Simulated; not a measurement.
# TiCs2Br6, PBE: a self-consistent calculation at fixed positions

Program: an electronic-structure code (development build), plane waves with its own PAW datasets. The cell is a known structure type with other elements put in, then strained and with its atoms displaced. It was generated, and needn't be a real material.

## Input

Lengths are in Å, energies in eV and positions fractional. Keys for the starting density, mixing and convergence are left out.

```yaml
crystal:
  lattice:
    - [0.005256, 5.282115, 5.194034]
    - [5.214761, 0.02958, 5.16971]
    - [5.269249, 5.31228, -0.024908]
  atoms:
    - { symbol: Ti, position: [0.023971, 0.999567, 0.96389] }
    - { symbol: Cs, position: [0.288953, 0.214976, 0.269219] }
    - { symbol: Cs, position: [0.773504, 0.752109, 0.739678] }
    - { symbol: Br, position: [0.765104, 0.208185, 0.255952] }
    - { symbol: Br, position: [0.225168, 0.768731, 0.236736] }
    - { symbol: Br, position: [0.258565, 0.774229, 0.722016] }
    - { symbol: Br, position: [0.787658, 0.220199, 0.766752] }
    - { symbol: Br, position: [0.178918, 0.257352, 0.811842] }
    - { symbol: Br, position: [0.73811, 0.78439, 0.213093] }
kpoints:
  mp_grid: { grid: [3, 3, 3], shift: [0.5, 0.0, 0.0] }
magnetization:
  spin_polarized: true
  magnetic_field: -9.63
scf:
  occupations: { method: fermi_dirac }
hamiltonian:
  pseudopotentials: { kind: paw }
  xc: pbe
basis:
  ecutwfc: 420
```

## Result

- Free energy: -30552.6252 eV per cell, -3394.7361 eV per atom (its zero depends on the PAW datasets)
- Energy extrapolated to zero smearing: -30552.6246 eV per cell
- Valence electrons: 72
- k-points at the start of the run: 14
- Spin: collinear, with every site's spin moment under 0.01 μB

Electrons near each atom are the smooth valence density's integral over a sphere (radii in Å: Ti 1.40, Cs 1.40, Br 1.40). The spheres may overlap, only waves up to 11 Å⁻¹ are summed, and the values aren't ionic charges.

| Atom | Electrons |
|---|---|
| Ti 1 | 11.25 |
| Cs 2 | 6.71 |
| Cs 3 | 6.70 |
| Br 4 | 6.12 |
| Br 5 | 6.12 |
| Br 6 | 6.13 |
| Br 7 | 6.20 |
| Br 8 | 6.24 |
| Br 9 | 6.11 |

Long-wave Fourier components of the smooth valence density, as its integral over the cell times exp(-iG·r), in electrons:

| h k l | d, Å | Re | Im |
|---|---|---|---|
| 0 0 1 | 6.091 | 12.1 | 1.69 |
| 1 1 1 | 6.052 | 12.6 | 0.74 |
| 1 0 0 | 6.045 | 13.9 | -0.81 |
| 0 1 0 | 6.007 | 16.7 | 0.32 |
| 1 0 1 | 5.282 | 8.84 | 5.81 |
| 0 1 1 | 5.239 | 7.61 | -1.83 |
| 1 1 0 | 5.194 | 8.57 | -1.89 |
| 1 1 2 | 3.741 | 8.11 | 0.35 |
| 1 0 -1 | 3.706 | 9.51 | -5.91 |
| 0 1 -1 | 3.704 | 8.92 | -0.83 |
| 2 1 1 | 3.704 | 9.32 | -5.40 |
| 1 -1 0 | 3.699 | 8.41 | 0.79 |
| 1 2 1 | 3.671 | 9.11 | 0.47 |
| 1 0 2 | 3.191 | 7.42 | 2.27 |

This state isn't known to be the ground state.
